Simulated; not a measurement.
# Sn3NiSr, a composed functional: a self-consistent calculation at fixed positions

Program: an electronic-structure code (development build), plane waves with its own PAW datasets. The cell is strained, with displaced atoms. It was generated, and needn't be a real material.

## Input

Lengths are in Å, energies in eV and positions fractional. Keys for the starting density, mixing and convergence are left out.

```yaml
crystal:
  lattice:
    - [0.030911, 4.772702, -0.03316]
    - [4.761931, 0.030911, -0.105253]
    - [2.517218, 2.439864, -5.478703]
  atoms:
    - { symbol: Sn, position: [0.734465, 0.24659, 0.497367] }
    - { symbol: Sn, position: [0.265175, 0.731414, 0.503748] }
    - { symbol: Sn, position: [0.399679, 0.392148, 0.161344] }
    - { symbol: Ni, position: [0.657332, 0.637507, 0.692515] }
    - { symbol: Sr, position: [0.011306, 0.017029, 0.977303] }
kpoints:
  mp_grid: { grid: [3, 3, 2], shift: [0, 0, 0] }
magnetization:
  spin_polarized: false
scf:
  occupations: { method: methfessel_paxton, width: 0.1253 }
hamiltonian:
  pseudopotentials: { kind: paw }
  xc: { preset: r2scan0, exx: 0.273 }
basis:
  ecutwfc: 500
```

## Result

The hybrid ran on the mesh above. Its free energy and density were then corrected to a 4×4×4 mesh, by adding the change that an r2SCAN run showed between the two meshes.

- Free energy: -27514.3769 eV per cell, -5502.8754 eV per atom (its zero depends on the PAW datasets)
- Valence electrons: 70
- k-points at the start of the run: 10
- Spin: not polarised

Electrons near each atom are the smooth valence density's integral over a sphere (radii in Å: Sn 1.40, Ni 1.38, Sr 1.40). The spheres may overlap, only waves up to 11 Å⁻¹ are summed, and the values aren't ionic charges.

| Atom | Electrons |
|---|---|
| Sn 1 | 12.30 |
| Sn 2 | 12.30 |
| Sn 3 | 12.34 |
| Ni 4 | 17.78 |
| Sr 5 | 8.00 |

Long-wave Fourier components of the smooth valence density, as the integral over the cell of the density times exp(-iG·r), in electrons:

| h k l | d, Å | Re | Im |
|---|---|---|---|
| 0 0 1 | 5.405 | -15.4 | 6.78 |
| 0 1 1 | 4.428 | -10.5 | -10.1 |
| 1 0 1 | 4.388 | -10.2 | -8.41 |
| 1 0 0 | 4.344 | -12.7 | 6.54 |
| 0 1 0 | 4.285 | -13.0 | 4.66 |
| 1 1 1 | 3.391 | 10.3 | 2.36 |
| 1 -1 0 | 3.349 | 10.7 | -0.83 |
| 0 1 2 | 2.936 | 16.0 | 6.71 |
| 1 1 2 | 2.927 | 20.5 | 8.48 |
| 1 0 2 | 2.895 | 13.8 | 5.22 |
| 1 -1 -1 | 2.875 | 18.0 | -6.87 |
| 1 0 -1 | 2.857 | 19.0 | -5.77 |
| 1 1 0 | 2.821 | 17.7 | -4.97 |
| 1 -1 1 | 2.819 | 19.9 | 5.84 |

This state isn't known to be the ground state. Spin polarisation was switched off, and a magnetic state may lie much lower.
